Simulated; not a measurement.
# InKSr2F6, a composed functional: a self-consistent calculation at fixed positions

Program: an electronic-structure code (development build), plane waves with its own PAW datasets. The cell is a known structure type with other elements put in, at an estimated volume. It was generated, and needn't be a real material.

## Input

Lengths are in Å, energies in eV and positions fractional. Keys for the starting density, mixing and convergence are left out.

```yaml
crystal:
  lattice:
    - [0.0, 4.436931, 4.436931]
    - [4.436931, 0.0, 4.436931]
    - [4.436931, 4.436931, 0.0]
  atoms:
    - { symbol: In, position: [0.0, 0.0, 0.0] }
    - { symbol: K, position: [0.5, 0.5, 0.5] }
    - { symbol: Sr, position: [0.25, 0.25, 0.25] }
    - { symbol: Sr, position: [0.75, 0.75, 0.75] }
    - { symbol: F, position: [0.228, 0.228, 0.772] }
    - { symbol: F, position: [0.772, 0.772, 0.228] }
    - { symbol: F, position: [0.772, 0.228, 0.228] }
    - { symbol: F, position: [0.228, 0.772, 0.772] }
    - { symbol: F, position: [0.228, 0.772, 0.228] }
    - { symbol: F, position: [0.772, 0.228, 0.772] }
kpoints:
  mp_grid: { grid: [4, 4, 4], shift: [0.0, 0.0, 0.0] }
magnetization:
  spin_polarized: false
scf:
  occupations: { method: fermi_dirac }
  lower_state_search: "off"
hamiltonian:
  pseudopotentials: { kind: paw }
  xc: { exchange: { slater: 0.26, b88: 0.74 }, correlation: pbe }
basis:
  ecutwfc: 420
```

## Result

- Free energy: -18946.2501 eV per cell, -1894.6250 eV per atom (its zero depends on the PAW datasets)
- Energy extrapolated to zero smearing: -18946.2212 eV per cell
- Valence electrons: 84
- k-points at the start of the run: 8
- Spin: not polarised

Electrons near each atom are the smooth valence density's integral over a sphere (radii in Å: In 1.40, K 1.40, Sr 1.40, F 0.96). The spheres may overlap, only waves up to 11 Å⁻¹ are summed, and the values aren't ionic charges.

| Atom | Electrons |
|---|---|
| In 1 | 12.14 |
| K 2 | 8.04 |
| Sr 3 | 7.90 |
| Sr 4 | 7.90 |
| F 5 | 6.71 |
| F 6 | 6.71 |
| F 7 | 6.71 |
| F 8 | 6.71 |
| F 9 | 6.71 |
| F 10 | 6.71 |

Long-wave Fourier components of the smooth valence density, as its integral over the cell times exp(-iG·r), in electrons:

| h k l | d, Å | Re | Im |
|---|---|---|---|
| 0 0 1 | 5.123 | 8.59 | 0.00 |
| 0 1 0 | 5.123 | 8.59 | 0.00 |
| 1 0 0 | 5.123 | 8.59 | 0.00 |
| 1 1 1 | 5.123 | 8.59 | 0.00 |
| 0 1 1 | 4.437 | 16.5 | 0.00 |
| 1 0 1 | 4.437 | 16.5 | 0.00 |
| 1 1 0 | 4.437 | 16.5 | 0.00 |
| 1 2 1 | 3.137 | 12.3 | 0.00 |
| 2 1 1 | 3.137 | 12.3 | 0.00 |
| 0 1 -1 | 3.137 | 12.3 | 0.00 |
| 1 0 -1 | 3.137 | 12.3 | 0.00 |
| 1 1 2 | 3.137 | 12.3 | 0.00 |
| 1 -1 0 | 3.137 | 12.3 | 0.00 |
| 0 1 2 | 2.676 | 0.95 | 0.00 |

This state isn't known to be the ground state.
